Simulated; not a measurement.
# NdH2Ru3, r2SCAN: a self-consistent calculation at fixed positions

Program: an electronic-structure code (development build), plane waves with its own PAW datasets. The cell is a known structure type with other elements put in, at an estimated volume. It was generated, and needn't be a real material.

## Input

Lengths are in Å, energies in eV and positions fractional. Keys for the starting density, mixing and convergence are left out.

```yaml
crystal:
  lattice:
    - [5.577436, 0.0, 0.0]
    - [-2.788718, 4.830202, 0.0]
    - [0.0, 0.0, 3.031434]
  atoms:
    - { symbol: Nd, position: [0.0, 0.0, 0.0] }
    - { symbol: H, position: [0.3333, 0.6667, 0.0] }
    - { symbol: H, position: [0.6666, 0.3333, 0.0] }
    - { symbol: Ru, position: [0.5, 0.0, 0.5] }
    - { symbol: Ru, position: [0.5, 0.5, 0.5] }
    - { symbol: Ru, position: [0.0, 0.5, 0.5] }
kpoints:
  mp_grid: { grid: [4, 4, 6], shift: [0.0, 0.0, 0.5] }
magnetization:
  spin_polarized: false
scf:
  occupations: { method: fermi_dirac, width: 0.0106 }
  lower_state_search: standard
hamiltonian:
  pseudopotentials: { kind: paw }
  xc: r2scan
basis:
  ecutwfc: 500
```

## Result

- Free energy: -25044.5030 eV per cell, -4174.0838 eV per atom (its zero depends on the PAW datasets)
- Energy extrapolated to zero smearing: -25044.4992 eV per cell
- Valence electrons: 64
- k-points at the start of the run: 21
- Spin: not polarised

Electrons near each atom are the smooth valence density's integral over a sphere (radii in Å: Nd 1.40, H 0.66, Ru 1.40). The spheres may overlap, only waves up to 11 Å⁻¹ are summed, and the values aren't ionic charges.

| Atom | Electrons |
|---|---|
| Nd 1 | 11.64 |
| H 2 | 0.56 |
| H 3 | 0.56 |
| Ru 4 | 15.02 |
| Ru 5 | 15.02 |
| Ru 6 | 15.02 |

Long-wave Fourier components of the smooth valence density, as its integral over the cell times exp(-iG·r), in electrons:

| h k l | d, Å | Re | Im |
|---|---|---|---|
| 0 1 0 | 4.830 | -3.76 | 0.00 |
| 1 0 0 | 4.830 | -3.76 | 0.00 |
| 1 -1 0 | 4.830 | -3.76 | 0.00 |
| 0 0 1 | 3.031 | -21.5 | 0.00 |
| 1 1 0 | 2.789 | -2.04 | 0.00 |
| 1 -2 0 | 2.789 | -2.04 | 0.00 |
| 2 -1 0 | 2.789 | -2.04 | 0.00 |
| 0 1 1 | 2.568 | 12.8 | 0.00 |
| 0 1 -1 | 2.568 | 12.8 | 0.00 |
| 1 0 1 | 2.568 | 12.8 | 0.00 |
| 1 0 -1 | 2.568 | 12.8 | 0.00 |
| 1 -1 1 | 2.568 | 12.8 | 0.00 |
| 1 -1 -1 | 2.568 | 12.8 | 0.00 |
| 0 2 0 | 2.415 | 26.9 | 0.00 |

This state isn't known to be the ground state.
